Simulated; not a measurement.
# O4K2F2S2, a composed functional: a self-consistent calculation at fixed positions

Program: an electronic-structure code (development build), plane waves with its own PAW datasets. The cell is disordered. It was generated, and needn't be a real material.

## Input

Lengths are in Å, energies in eV and positions fractional. Keys for the starting density, mixing and convergence are left out.

```yaml
crystal:
  lattice:
    - [5.446513, 1.076636, 1.306161]
    - [-0.460492, 5.598318, -0.64283]
    - [-0.840071, 0.781956, 5.859175]
  atoms:
    - { symbol: O, position: [0.198776, 0.748363, 0.008536] }
    - { symbol: O, position: [0.689391, 0.312413, 0.275004] }
    - { symbol: O, position: [0.455999, 0.1441, 0.516527] }
    - { symbol: O, position: [0.464121, 0.957858, 0.928412] }
    - { symbol: K, position: [0.890697, 0.185983, 0.730136] }
    - { symbol: K, position: [0.335973, 0.654539, 0.519863] }
    - { symbol: F, position: [0.379846, 0.444168, 0.038933] }
    - { symbol: F, position: [0.048255, 0.439773, 0.092439] }
    - { symbol: S, position: [0.905538, 0.955876, 0.231445] }
    - { symbol: S, position: [0.698896, 0.642328, 0.045629] }
kpoints:
  mp_grid: { grid: [3, 3, 3], shift: [0.0, 0.5, 0.5] }
magnetization:
  spin_polarized: false
scf:
  occupations: { method: fermi_dirac, width: 0.0222 }
  lower_state_search: "off"
hamiltonian:
  pseudopotentials: { kind: paw }
  xc:
    exchange: { pbe: { weight: 1.0, kappa: 1.283, mu: 0.1707 } }
    correlation: { pbe: { weight: 1.0, beta: 0.0567 } }
basis:
  ecutwfc: 420
```

## Result

- Free energy: -8702.4912 eV per cell, -870.2491 eV per atom (its zero depends on the PAW datasets)
- Energy extrapolated to zero smearing: -8702.4882 eV per cell
- Valence electrons: 68
- k-points at the start of the run: 14
- Spin: not polarised

Electrons near each atom are the smooth valence density's integral over a sphere (radii in Å: O 0.95, K 1.40, F 0.96, S 1.32). The spheres may overlap, only waves up to 11 Å⁻¹ are summed, and the values aren't ionic charges.

| Atom | Electrons |
|---|---|
| O 1 | 5.19 |
| O 2 | 5.22 |
| O 3 | 5.23 |
| O 4 | 5.21 |
| K 5 | 7.81 |
| K 6 | 7.80 |
| F 7 | 6.52 |
| F 8 | 6.55 |
| S 9 | 4.85 |
| S 10 | 4.82 |

Long-wave Fourier components of the smooth valence density, as its integral over the cell times exp(-iG·r), in electrons:

| h k l | d, Å | Re | Im |
|---|---|---|---|
| 0 0 1 | 5.930 | 12.8 | -5.87 |
| 1 0 0 | 5.647 | -5.45 | -4.03 |
| 0 1 0 | 5.633 | -5.20 | -3.20 |
| 1 0 1 | 4.342 | 7.77 | -3.55 |
| 1 1 0 | 4.159 | 10.0 | 4.48 |
| 0 1 1 | 4.126 | -6.74 | 13.4 |
| 0 1 -1 | 4.043 | -7.98 | -2.64 |
| 1 0 -1 | 3.876 | 2.19 | -1.13 |
| 1 -1 0 | 3.837 | -11.9 | 7.94 |
| 1 1 1 | 3.574 | -0.40 | -1.15 |
| 1 -1 1 | 3.318 | -5.07 | -0.67 |
| 1 1 -1 | 3.258 | -11.4 | -0.35 |
| 1 -1 -1 | 3.133 | 5.75 | 4.87 |
| 0 0 2 | 2.965 | 13.5 | -8.27 |

This state isn't known to be the ground state.
